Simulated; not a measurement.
# In3La, PBE: a self-consistent calculation at fixed positions

Program: an electronic-structure code (development build), plane waves with its own PAW datasets. The cell is a known structure type with other elements put in, at an estimated volume. It was generated, and needn't be a real material.

## Input

Lengths are in Å, energies in eV and positions fractional. Keys for the starting density, mixing and convergence are left out.

```yaml
crystal:
  lattice:
    - [4.629062, 0.0, 0.0]
    - [0.0, 4.629062, 0.0]
    - [0.0, 0.0, 4.629062]
  atoms:
    - { symbol: In, position: [0.0, 0.5, 0.5] }
    - { symbol: In, position: [0.5, 0.0, 0.5] }
    - { symbol: In, position: [0.5, 0.5, 0.0] }
    - { symbol: La, position: [0.0, 0.0, 0.0] }
kpoints:
  mp_grid: { grid: [4, 4, 4], shift: [0.0, 0.0, 0.0] }
magnetization:
  spin_polarized: false
scf:
  occupations: { method: fermi_dirac }
  lower_state_search: "off"
hamiltonian:
  pseudopotentials: { kind: paw }
  xc: pbe
basis:
  ecutwfc: 420
```

## Result

- Free energy: -23045.4326 eV per cell, -5761.3581 eV per atom (its zero depends on the PAW datasets)
- Energy extrapolated to zero smearing: -23045.3957 eV per cell
- Valence electrons: 50
- k-points at the start of the run: 10
- Spin: not polarised

Electrons near each atom are the smooth valence density's integral over a sphere (radii in Å: In 1.40, La 1.40). The spheres may overlap, only waves up to 11 Å⁻¹ are summed, and the values aren't ionic charges.

| Atom | Electrons |
|---|---|
| In 1 | 11.51 |
| In 2 | 11.51 |
| In 3 | 11.51 |
| La 4 | 8.33 |

Long-wave Fourier components of the smooth valence density, as its integral over the cell times exp(-iG·r), in electrons:

| h k l | d, Å | Re | Im |
|---|---|---|---|
| 0 0 1 | 4.629 | -3.13 | 0.00 |
| 0 1 0 | 4.629 | -3.13 | 0.00 |
| 1 0 0 | 4.629 | -3.13 | 0.00 |
| 0 1 1 | 3.273 | -3.60 | 0.00 |
| 0 1 -1 | 3.273 | -3.60 | 0.00 |
| 1 0 1 | 3.273 | -3.60 | 0.00 |
| 1 0 -1 | 3.273 | -3.60 | 0.00 |
| 1 1 0 | 3.273 | -3.60 | 0.00 |
| 1 -1 0 | 3.273 | -3.60 | 0.00 |
| 1 1 1 | 2.673 | 23.4 | 0.00 |
| 1 1 -1 | 2.673 | 23.4 | 0.00 |
| 1 -1 1 | 2.673 | 23.4 | 0.00 |
| 1 -1 -1 | 2.673 | 23.4 | 0.00 |
| 0 0 2 | 2.314 | 19.5 | 0.00 |

This state isn't known to be the ground state.
